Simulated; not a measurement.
# CuO4Gd2, PBE: a self-consistent calculation at fixed positions

Program: an electronic-structure code (development build), plane waves with its own PAW datasets. The cell is strained, with displaced atoms. It was generated, and needn't be a real material.

## Input

Lengths are in Å, energies in eV and positions fractional. Keys for the starting density, mixing and convergence are left out.

```yaml
crystal:
  lattice:
    - [0.01696, 3.797975, 0.009099]
    - [3.823595, 0.01696, 0.024584]
    - [1.882764, 1.893582, -5.912041]
  atoms:
    - { symbol: Cu, position: [0.978336, 0.068057, 0.981604] }
    - { symbol: O, position: [0.509493, 0.029464, 0.005949] }
    - { symbol: O, position: [0.98864, 0.454818, 0.033789] }
    - { symbol: O, position: [0.796648, 0.235437, 0.477253] }
    - { symbol: O, position: [0.320672, 0.724874, 0.491255] }
    - { symbol: Gd, position: [0.327277, 0.371893, 0.319583] }
    - { symbol: Gd, position: [0.664849, 0.616514, 0.713787] }
kpoints:
  mp_grid: { grid: [5, 5, 3], shift: [0.0, 0.5, 0.5] }
magnetization:
  spin_polarized: false
scf:
  occupations: { method: fermi_dirac }
  lower_state_search: "off"
hamiltonian:
  pseudopotentials: { kind: paw }
  xc: pbe
basis:
  ecutwfc: 420
```

## Result

- Free energy: -27550.2127 eV per cell, -3935.7447 eV per atom (its zero depends on the PAW datasets)
- Energy extrapolated to zero smearing: -27549.5274 eV per cell
- Valence electrons: 79
- k-points at the start of the run: 38
- Spin: not polarised

Electrons near each atom are the smooth valence density's integral over a sphere (radii in Å: Cu 1.40, O 0.95, Gd 1.40). The spheres may overlap, only waves up to 11 Å⁻¹ are summed, and the values aren't ionic charges.

| Atom | Electrons |
|---|---|
| Cu 1 | 20.18 |
| O 2 | 5.72 |
| O 3 | 5.81 |
| O 4 | 5.76 |
| O 5 | 5.77 |
| Gd 6 | 16.37 |
| Gd 7 | 15.96 |

Long-wave Fourier components of the smooth valence density, as its integral over the cell times exp(-iG·r), in electrons:

| h k l | d, Å | Re | Im |
|---|---|---|---|
| 0 0 1 | 5.928 | 7.37 | 0.53 |
| 0 1 0 | 3.652 | -3.59 | -9.50 |
| 0 1 1 | 3.625 | 4.35 | -5.54 |
| 1 0 0 | 3.622 | 2.85 | 2.75 |
| 1 0 1 | 3.612 | 0.08 | 4.65 |
| 0 0 2 | 2.964 | 15.2 | 6.33 |
| 0 1 -1 | 2.766 | 30.3 | -7.36 |
| 1 0 -1 | 2.745 | 32.9 | 3.87 |
| 1 0 2 | 2.732 | 28.9 | 1.03 |
| 0 1 2 | 2.731 | 32.8 | -6.31 |
| 1 1 1 | 2.706 | 16.2 | -1.45 |
| 1 -1 0 | 2.683 | 14.3 | 11.4 |
| 1 1 0 | 2.474 | 8.31 | -6.39 |
| 1 1 2 | 2.451 | 6.51 | 1.39 |

This state isn't known to be the ground state.
